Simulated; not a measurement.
# NH3, r2SCAN: a self-consistent calculation at fixed positions

Program: an electronic-structure code (development build), plane waves with its own PAW datasets. The system is an isolated atom, molecule or cluster in a periodic box.

## Input

Lengths are in Å, energies in eV and positions fractional. Keys for the starting density, mixing and convergence are left out.

```yaml
crystal:
  lattice:
    - [9.924189, 0.0, 0.0]
    - [0.0, 10.085142, 0.0]
    - [0.0, 0.0, 10.334836]
  atoms:
    - { symbol: "N", position: [0.540360082, 0.520582085, 0.513146924] }
    - { symbol: H, position: [0.553799347, 0.459962976, 0.42847121] }
    - { symbol: H, position: [0.513143761, 0.439079571, 0.57152879] }
    - { symbol: H, position: [0.446200653, 0.560920429, 0.499331561] }
kpoints:
  mp_grid: { grid: [1, 1, 1], shift: [0.0, 0.0, 0.0] }
magnetization:
  spin_polarized: false
scf:
  occupations: { method: gaussian, width: 0.1146 }
  lower_state_search: "off"
hamiltonian:
  pseudopotentials: { kind: paw }
  xc: r2scan
basis:
  ecutwfc: 500
```

## Result

- Free energy: -433.4645 eV per cell, -108.3661 eV per atom (its zero depends on the PAW datasets)
- Energy extrapolated to zero smearing: -433.4645 eV per cell
- Valence electrons: 8
- k-points at the start of the run: 1
- Spin: not polarised

Electrons near each atom are the smooth valence density's integral over a sphere (radii in Å: N 1.02, H 0.66). The spheres may overlap, only waves up to 11 Å⁻¹ are summed, and the values aren't ionic charges.

| Atom | Electrons |
|---|---|
| N 1 | 5.33 |
| H 2 | 0.87 |
| H 3 | 0.91 |
| H 4 | 0.95 |

Long-wave Fourier components of the smooth valence density, as its integral over the cell times exp(-iG·r), in electrons:

| h k l | d, Å | Re | Im |
|---|---|---|---|
| 0 0 1 | 10.335 | -7.53 | 0.45 |
| 0 1 0 | 10.085 | -7.50 | 0.52 |
| 1 0 0 | 9.924 | -7.38 | 1.44 |
| 0 1 1 | 7.218 | 7.03 | -0.95 |
| 0 1 -1 | 7.218 | 7.09 | -0.12 |
| 1 0 1 | 7.158 | 6.90 | -1.77 |
| 1 0 -1 | 7.158 | 7.01 | -0.92 |
| 1 1 0 | 7.074 | 6.88 | -1.82 |
| 1 -1 0 | 7.074 | 6.97 | -0.91 |
| 1 1 1 | 5.837 | -6.41 | 2.11 |
| 1 1 -1 | 5.837 | -6.55 | 1.39 |
| 1 -1 1 | 5.837 | -6.54 | 1.23 |
| 1 -1 -1 | 5.837 | -6.60 | 0.38 |
| 0 0 2 | 5.167 | 6.28 | -0.79 |

This state isn't known to be the ground state.
